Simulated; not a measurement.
# Cu2F4, HSE06: a self-consistent calculation at fixed positions

Program: an electronic-structure code (development build), plane waves with its own PAW datasets. The cell is a known structure type with other elements put in, at an estimated volume. It was generated, and needn't be a real material.

## Input

Lengths are in Å, energies in eV and positions fractional. Keys for the starting density, mixing and convergence are left out.

```yaml
crystal:
  lattice:
    - [4.546714, 0.0, 0.0]
    - [0.0, 4.546714, 0.0]
    - [0.0, 0.0, 3.00034]
  atoms:
    - { symbol: Cu, position: [0.0, 0.0, 0.0], spin: 1.0 }
    - { symbol: Cu, position: [0.5, 0.5, 0.5], spin: -1.0 }
    - { symbol: F, position: [0.303, 0.303, 0.0] }
    - { symbol: F, position: [0.197, 0.803, 0.5] }
    - { symbol: F, position: [0.697, 0.697, 0.0] }
    - { symbol: F, position: [0.803, 0.197, 0.5] }
kpoints:
  mp_grid: { grid: [4, 4, 6], shift: [0, 0, 0] }
magnetization:
  spin_polarized: true
scf:
  occupations: { method: fermi_dirac, width: 0.1483 }
hamiltonian:
  pseudopotentials: { kind: paw }
  xc: hse06
basis:
  ecutwfc: 420
```

## Result

- Free energy: -16479.6913 eV per cell, -2746.6152 eV per atom (its zero depends on the PAW datasets)
- Energy extrapolated to zero smearing: -16479.6913 eV per cell
- Valence electrons: 66
- k-points at the start of the run: 28
- Spin: collinear
- Total spin moment of the cell: about 0.0 μB

Electrons near each atom are the smooth valence density's integral over a sphere (radii in Å: Cu 1.40, F 0.96). The spheres may overlap, only waves up to 11 Å⁻¹ are summed, and the values aren't ionic charges. The spin moments are the program's own, from other spheres that don't overlap.

| Atom | Electrons | Spin moment, μB |
|---|---|---|
| Cu 1 | 19.10 | 0.84 |
| Cu 2 | 19.10 | -0.84 |
| F 3 | 6.81 | 0.02 |
| F 4 | 6.81 | -0.02 |
| F 5 | 6.81 | 0.02 |
| F 6 | 6.81 | -0.02 |

Long-wave Fourier components of the smooth valence density, as its integral over the cell times exp(-iG·r), in electrons:

| h k l | d, Å | Re | Im |
|---|---|---|---|
| 1 1 0 | 3.215 | 31.9 | 0.00 |
| 1 -1 0 | 3.215 | 31.9 | 0.00 |
| 0 1 1 | 2.504 | 19.9 | 0.00 |
| 0 1 -1 | 2.504 | 19.9 | 0.00 |
| 1 0 1 | 2.504 | 19.9 | 0.00 |
| 1 0 -1 | 2.504 | 19.9 | 0.00 |
| 0 2 0 | 2.273 | 10.7 | 0.00 |
| 2 0 0 | 2.273 | 10.7 | 0.00 |
| 1 1 1 | 2.193 | -15.7 | 0.00 |
| 1 1 -1 | 2.193 | -15.7 | 0.00 |
| 1 -1 1 | 2.193 | 15.7 | 0.00 |
| 1 -1 -1 | 2.193 | 15.7 | 0.00 |
| 1 2 0 | 2.033 | 9.71 | 0.00 |
| 1 -2 0 | 2.033 | -9.71 | 0.00 |

This state isn't known to be the ground state.
